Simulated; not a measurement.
# Sc6Al2, a composed functional: a self-consistent calculation at fixed positions

Program: an electronic-structure code (development build), plane waves with its own PAW datasets. The cell is a known structure type with other elements put in, then strained and with its atoms displaced. It was generated, and needn't be a real material.

## Input

Lengths are in Å, energies in eV and positions fractional. Keys for the starting density, mixing and convergence are left out.

```yaml
crystal:
  lattice:
    - [6.145988, -0.09315, -0.08348]
    - [-3.153665, 5.25539, -0.013731]
    - [-0.067385, -0.051703, 4.942644]
  atoms:
    - { symbol: Sc, position: [0.83077, 0.160669, 0.268789] }
    - { symbol: Sc, position: [0.678518, 0.838278, 0.724932] }
    - { symbol: Sc, position: [0.818695, 0.682491, 0.239487] }
    - { symbol: Sc, position: [0.189233, 0.816176, 0.73018] }
    - { symbol: Sc, position: [0.353506, 0.174118, 0.217996] }
    - { symbol: Sc, position: [0.155602, 0.349198, 0.721538] }
    - { symbol: Al, position: [0.369359, 0.685125, 0.227506] }
    - { symbol: Al, position: [0.664671, 0.314502, 0.768669] }
kpoints:
  mp_grid: { grid: [2, 2, 3], shift: [0, 0, 0] }
magnetization:
  spin_polarized: false
scf:
  occupations: { method: cold, width: 0.0108 }
hamiltonian:
  pseudopotentials: { kind: paw }
  xc:
    exchange: pbe
    correlation: pbe
    exx: [{ coeff: 0.163, omega: 1.123 }, { coeff: 0.041 }]
basis:
  ecutwfc: 420
```

## Result

The hybrid ran on the mesh above. Its free energy and density were then corrected to a 4×4×4 mesh, by adding the change that a PBE run showed between the two meshes.

- Free energy: -13892.0253 eV per cell, -1736.5032 eV per atom (its zero depends on the PAW datasets)
- Valence electrons: 72
- k-points at the start of the run: 8
- Spin: not polarised

Electrons near each atom are the smooth valence density's integral over a sphere (radii in Å: Sc 1.40, Al 1.40). The spheres may overlap, only waves up to 11 Å⁻¹ are summed, and the values aren't ionic charges.

| Atom | Electrons |
|---|---|
| Sc 1 | 9.71 |
| Sc 2 | 9.72 |
| Sc 3 | 9.66 |
| Sc 4 | 9.64 |
| Sc 5 | 9.62 |
| Sc 6 | 9.67 |
| Al 7 | 2.24 |
| Al 8 | 2.19 |

Long-wave Fourier components of the smooth valence density, as its integral over the cell times exp(-iG·r), in electrons:

| h k l | d, Å | Re | Im |
|---|---|---|---|
| 1 -1 0 | 5.364 | 5.22 | 2.83 |
| 1 0 0 | 5.220 | 4.86 | 1.44 |
| 0 1 0 | 5.206 | 6.82 | 1.17 |
| 0 0 1 | 4.940 | -2.27 | -0.04 |
| 1 -1 -1 | 3.658 | 12.3 | -0.74 |
| 1 0 -1 | 3.651 | -13.7 | -2.13 |
| 0 1 -1 | 3.623 | 10.5 | 0.75 |
| 1 -1 1 | 3.611 | -10.6 | -7.23 |
| 0 1 1 | 3.545 | -11.1 | -2.44 |
| 1 0 1 | 3.528 | 9.89 | 0.87 |
| 2 -1 0 | 3.071 | -11.5 | 7.56 |
| 1 -2 0 | 3.063 | -10.6 | -1.33 |
| 1 1 0 | 2.982 | -11.4 | 1.97 |
| 2 -2 0 | 2.682 | -14.5 | -0.19 |

This state isn't known to be the ground state.
